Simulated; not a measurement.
# BaN2Li2Ge2, PBE: a self-consistent calculation at fixed positions

Program: an electronic-structure code (development build), plane waves with its own PAW datasets. The cell is a known structure type with other elements put in, then strained and with its atoms displaced. It was generated, and needn't be a real material.

## Input

Lengths are in Å, energies in eV and positions fractional. Keys for the starting density, mixing and convergence are left out.

```yaml
crystal:
  lattice:
    - [4.397586, -0.001006, 0.001076]
    - [-2.199664, 3.820261, -0.009559]
    - [0.002616, -2.566204, 8.398304]
  atoms:
    - { symbol: Ba, position: [0.977729, 0.976057, 0.996572] }
    - { symbol: "N", position: [0.842631, 0.703777, 0.582586] }
    - { symbol: "N", position: [0.116098, 0.271781, 0.384664] }
    - { symbol: Li, position: [0.417658, 0.862371, 0.302547] }
    - { symbol: Li, position: [0.555185, 0.145853, 0.719339] }
    - { symbol: Ge, position: [0.757397, 0.516457, 0.274922] }
    - { symbol: Ge, position: [0.243806, 0.489036, 0.735174] }
kpoints:
  mp_grid: { grid: [5, 5, 2], shift: [0.0, 0.0, 0.0] }
magnetization:
  spin_polarized: false
scf:
  occupations: { method: fermi_dirac }
  lower_state_search: "off"
hamiltonian:
  pseudopotentials: { kind: paw }
  xc: pbe
basis:
  ecutwfc: 420
```

## Result

- Free energy: -15711.1182 eV per cell, -2244.4455 eV per atom (its zero depends on the PAW datasets)
- Energy extrapolated to zero smearing: -15711.0404 eV per cell
- Valence electrons: 54
- k-points at the start of the run: 26
- Spin: not polarised

Electrons near each atom are the smooth valence density's integral over a sphere (radii in Å: Ba 1.40, N 1.02, Li 1.40, Ge 1.40). The spheres may overlap, only waves up to 11 Å⁻¹ are summed, and the values aren't ionic charges.

| Atom | Electrons |
|---|---|
| Ba 1 | 7.39 |
| N 2 | 4.24 |
| N 3 | 4.28 |
| Li 4 | 2.73 |
| Li 5 | 2.77 |
| Ge 6 | 12.60 |
| Ge 7 | 12.60 |

Long-wave Fourier components of the smooth valence density, as its integral over the cell times exp(-iG·r), in electrons:

| h k l | d, Å | Re | Im |
|---|---|---|---|
| 0 0 1 | 8.392 | -4.03 | -0.39 |
| 0 0 2 | 4.196 | -17.5 | 2.71 |
| 0 1 -1 | 3.779 | 7.71 | 0.32 |
| 1 -1 0 | 3.768 | 6.83 | -0.20 |
| 1 0 0 | 3.767 | 7.07 | 1.00 |
| 1 -1 1 | 3.651 | -14.1 | 0.45 |
| 0 1 0 | 3.650 | -15.6 | 0.80 |
| 1 0 -1 | 3.649 | -14.7 | 0.41 |
| 0 1 -2 | 3.272 | 16.1 | 2.17 |
| 1 0 1 | 3.257 | 16.3 | -1.70 |
| 1 -1 -1 | 3.257 | 16.2 | 0.96 |
| 1 -1 2 | 3.043 | 5.69 | -1.10 |
| 1 0 -2 | 3.041 | 5.98 | 1.34 |
| 0 1 1 | 3.036 | 6.88 | -0.28 |

This state isn't known to be the ground state.
